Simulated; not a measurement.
# Ag4Se8In4, r2SCAN: a self-consistent calculation at fixed positions

Program: an electronic-structure code (development build), plane waves with its own PAW datasets. The cell is a slab in vacuum. It was generated, and needn't be a real material.

## Input

Lengths are in Å, energies in eV and positions fractional. Keys for the starting density, mixing and convergence are left out.

```yaml
crystal:
  lattice:
    - [6.23836, 0.0, 0.0]
    - [0.005785, 6.118509, 0.0]
    - [0.0, 0.0, 27.18575963]
  atoms:
    - { symbol: Ag, position: [0.17229, 0.146638, 0.35992407] }
    - { symbol: Ag, position: [0.623862, 0.605311, 0.57565205] }
    - { symbol: Ag, position: [0.121835, 0.637973, 0.46820682] }
    - { symbol: Ag, position: [0.643098, 0.06621, 0.68733631] }
    - { symbol: Se, position: [0.391386, 0.433874, 0.32358964] }
    - { symbol: Se, position: [0.903106, 0.873389, 0.52224007] }
    - { symbol: Se, position: [0.922881, 0.426501, 0.42086225] }
    - { symbol: Se, position: [0.385882, 0.81544, 0.6340812] }
    - { symbol: Se, position: [0.924179, 0.964308, 0.31266369] }
    - { symbol: Se, position: [0.414917, 0.36972, 0.5208309] }
    - { symbol: Se, position: [0.401246, 0.957073, 0.42068766] }
    - { symbol: Se, position: [0.841825, 0.307848, 0.62579369] }
    - { symbol: In, position: [0.645846, 0.675528, 0.36602515] }
    - { symbol: In, position: [0.075624, 0.094503, 0.58136583] }
    - { symbol: In, position: [0.687498, 0.147233, 0.48001815] }
    - { symbol: In, position: [0.102133, 0.559361, 0.67354239] }
kpoints:
  mp_grid: { grid: [3, 3, 1], shift: [0.5, 0.0, 0.0] }
magnetization:
  spin_polarized: false
scf:
  occupations: { method: fermi_dirac }
  lower_state_search: "off"
hamiltonian:
  pseudopotentials: { kind: paw }
  xc: r2scan
efield:
  axis: 3
  dipole_correction: true
basis:
  ecutwfc: 500
```

## Result

- Free energy: -96687.4578 eV per cell, -6042.9661 eV per atom (its zero depends on the PAW datasets)
- Energy extrapolated to zero smearing: -96687.3173 eV per cell
- Valence electrons: 256
- k-points at the start of the run: 5
- Spin: not polarised

Electrons near each atom are the smooth valence density's integral over a sphere (radii in Å: Ag 1.40, Se 1.40, In 1.40). The spheres may overlap, only waves up to 11 Å⁻¹ are summed, and the values aren't ionic charges.

| Atom | Electrons |
|---|---|
| Ag 1 | 18.25 |
| Ag 2 | 18.14 |
| Ag 3 | 18.27 |
| Ag 4 | 17.91 |
| Se 5 | 14.99 |
| Se 6 | 15.33 |
| Se 7 | 15.22 |
| Se 8 | 15.07 |
| Se 9 | 14.90 |
| Se 10 | 15.12 |
| Se 11 | 15.04 |
| Se 12 | 15.31 |
| In 13 | 11.35 |
| In 14 | 11.58 |
| In 15 | 11.54 |
| In 16 | 11.42 |

Long-wave Fourier components of the smooth valence density, as its integral over the cell times exp(-iG·r), in electrons:

| h k l | d, Å | Re | Im |
|---|---|---|---|
| 0 0 1 | 27.186 | -188 | -2.45 |
| 0 0 2 | 13.593 | 46.1 | 2.07 |
| 0 0 3 | 9.062 | 47.2 | 0.91 |
| 0 0 4 | 6.796 | -39.8 | -2.99 |
| 1 0 0 | 6.238 | 4.27 | 4.95 |
| 0 1 0 | 6.119 | 4.48 | -3.72 |
| 1 0 1 | 6.080 | -24.6 | -13.5 |
| 1 0 -1 | 6.080 | 15.3 | 7.32 |
| 0 1 1 | 5.969 | -1.60 | -0.73 |
| 0 1 -1 | 5.969 | 7.48 | -0.20 |
| 1 0 2 | 5.670 | 29.8 | 11.8 |
| 1 0 -2 | 5.670 | -18.8 | -9.33 |
| 0 1 2 | 5.579 | -8.20 | 10.7 |
| 0 1 -2 | 5.579 | -21.5 | 5.83 |

This state isn't known to be the ground state.
